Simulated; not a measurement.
# Sr4Bi2S2, PBE: a self-consistent calculation at fixed positions

Program: an electronic-structure code (development build), plane waves with its own PAW datasets. The cell is a known structure type with other elements put in, at an estimated volume. It was generated, and needn't be a real material.

## Input

Lengths are in Å, energies in eV and positions fractional. Keys for the starting density, mixing and convergence are left out.

```yaml
crystal:
  lattice:
    - [2.103873, 3.644011, 0.0]
    - [-2.103873, 3.644011, 0.0]
    - [0.0, 0.0, 15.00465]
  atoms:
    - { symbol: Sr, position: [0.33333, 0.33334, 0.099] }
    - { symbol: Sr, position: [0.66666, 0.66667, 0.599] }
    - { symbol: Sr, position: [0.33333, 0.33334, 0.401] }
    - { symbol: Sr, position: [0.66667, 0.66667, 0.901] }
    - { symbol: Bi, position: [0.0, 0.0, 0.0] }
    - { symbol: Bi, position: [0.0, 0.0, 0.5] }
    - { symbol: S, position: [0.66667, 0.66666, 0.25] }
    - { symbol: S, position: [0.33334, 0.33333, 0.75] }
kpoints:
  mp_grid: { grid: [5, 5, 2], shift: [0.0, 0.0, 0.0] }
magnetization:
  spin_polarized: false
scf:
  occupations: { method: fermi_dirac }
  lower_state_search: "off"
hamiltonian:
  pseudopotentials: { kind: paw }
  xc: pbe
basis:
  ecutwfc: 420
```

## Result

- Free energy: -40775.7664 eV per cell, -5096.9708 eV per atom (its zero depends on the PAW datasets)
- Energy extrapolated to zero smearing: -40775.6333 eV per cell
- Valence electrons: 82
- k-points at the start of the run: 10
- Spin: not polarised

Electrons near each atom are the smooth valence density's integral over a sphere (radii in Å: Sr 1.40, Bi 1.40, S 1.32). The spheres may overlap, only waves up to 11 Å⁻¹ are summed, and the values aren't ionic charges.

| Atom | Electrons |
|---|---|
| Sr 1 | 8.25 |
| Sr 2 | 8.25 |
| Sr 3 | 8.25 |
| Sr 4 | 8.25 |
| Bi 5 | 13.40 |
| Bi 6 | 13.40 |
| S 7 | 5.11 |
| S 8 | 5.11 |

Long-wave Fourier components of the smooth valence density, as its integral over the cell times exp(-iG·r), in electrons:

| h k l | d, Å | Re | Im |
|---|---|---|---|
| 0 0 2 | 7.502 | 27.0 | 0.00 |
| 0 0 4 | 3.751 | 8.63 | 0.00 |
| 1 1 0 | 3.644 | 4.38 | 0.00 |
| 0 1 0 | 3.644 | 4.38 | 0.00 |
| 1 0 0 | 3.644 | 4.38 | 0.00 |
| 1 1 1 | 3.541 | 5.28 | 0.00 |
| 1 1 -1 | 3.541 | -5.28 | 0.00 |
| 0 1 1 | 3.541 | -5.28 | 0.00 |
| 0 1 -1 | 3.541 | 5.28 | 0.00 |
| 1 0 1 | 3.541 | -5.28 | 0.00 |
| 1 0 -1 | 3.541 | 5.28 | 0.00 |
| 1 1 2 | 3.278 | 17.2 | 0.00 |
| 1 1 -2 | 3.278 | 17.2 | 0.00 |
| 0 1 2 | 3.278 | 17.2 | 0.00 |

This state isn't known to be the ground state.
